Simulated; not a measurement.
# HgC4F6, PBE: a self-consistent calculation at fixed positions

Program: an electronic-structure code (development build), plane waves with its own PAW datasets. The cell is strained, with displaced atoms. It was generated, and needn't be a real material.

## Input

Lengths are in Å, energies in eV and positions fractional. Keys for the starting density, mixing and convergence are left out.

```yaml
crystal:
  lattice:
    - [5.006992, 0.004271, -0.012242]
    - [-1.704152, 5.533673, 0.004203]
    - [-2.152941, -2.362898, 5.634184]
  atoms:
    - { symbol: Hg, position: [0.03907, 0.001469, 0.003764] }
    - { symbol: C, position: [0.187514, 0.112522, 0.80784] }
    - { symbol: C, position: [0.835005, 0.873071, 0.217557] }
    - { symbol: F, position: [0.405386, 0.040281, 0.717585] }
    - { symbol: F, position: [0.589528, 0.98731, 0.243394] }
    - { symbol: C, position: [0.215798, 0.339028, 0.759895] }
    - { symbol: C, position: [0.818522, 0.679712, 0.257807] }
    - { symbol: F, position: [0.324003, 0.402445, 0.605139] }
    - { symbol: F, position: [0.66301, 0.563198, 0.368983] }
    - { symbol: F, position: [0.045489, 0.446065, 0.779045] }
    - { symbol: F, position: [0.990916, 0.514851, 0.243058] }
kpoints:
  mp_grid: { grid: [4, 4, 3], shift: [0.0, 0.5, 0.0] }
magnetization:
  spin_polarized: false
scf:
  occupations: { method: fermi_dirac }
  lower_state_search: "off"
hamiltonian:
  pseudopotentials: { kind: paw }
  xc: pbe
basis:
  ecutwfc: 420
```

## Result

- Free energy: -19656.2253 eV per cell, -1786.9296 eV per atom (its zero depends on the PAW datasets)
- Energy extrapolated to zero smearing: -19656.2253 eV per cell
- Valence electrons: 78
- k-points at the start of the run: 24
- Spin: not polarised

Electrons near each atom are the smooth valence density's integral over a sphere (radii in Å: Hg 1.40, C 1.06, F 0.96). The spheres may overlap, only waves up to 11 Å⁻¹ are summed, and the values aren't ionic charges.

| Atom | Electrons |
|---|---|
| Hg 1 | 18.96 |
| C 2 | 4.50 |
| C 3 | 4.51 |
| F 4 | 6.70 |
| F 5 | 6.62 |
| C 6 | 5.75 |
| C 7 | 5.10 |
| F 8 | 6.81 |
| F 9 | 6.80 |
| F 10 | 7.00 |
| F 11 | 6.71 |

Long-wave Fourier components of the smooth valence density, as the integral over the cell of the density times exp(-iG·r), in electrons:

| h k l | d, Å | Re | Im |
|---|---|---|---|
| 0 0 1 | 5.629 | 9.84 | -1.62 |
| 0 1 0 | 5.104 | 7.58 | -3.59 |
| 0 1 -1 | 4.821 | 5.06 | -0.26 |
| 1 0 -1 | 4.505 | -4.01 | -2.37 |
| 1 0 0 | 4.296 | 15.2 | -5.92 |
| 1 -1 0 | 4.270 | 14.8 | -3.48 |
| 1 -1 -1 | 3.607 | 10.1 | -2.94 |
| 1 -1 1 | 3.228 | 4.37 | -0.31 |
| 0 1 1 | 3.213 | 33.9 | 1.13 |
| 1 1 -1 | 3.187 | 10.7 | -2.23 |
| 1 0 -2 | 3.050 | 14.6 | -6.52 |
| 0 1 -2 | 3.005 | 14.0 | 5.20 |
| 1 0 1 | 2.860 | 38.5 | -2.87 |
| 0 0 2 | 2.814 | -14.5 | -0.54 |

This state isn't known to be the ground state.
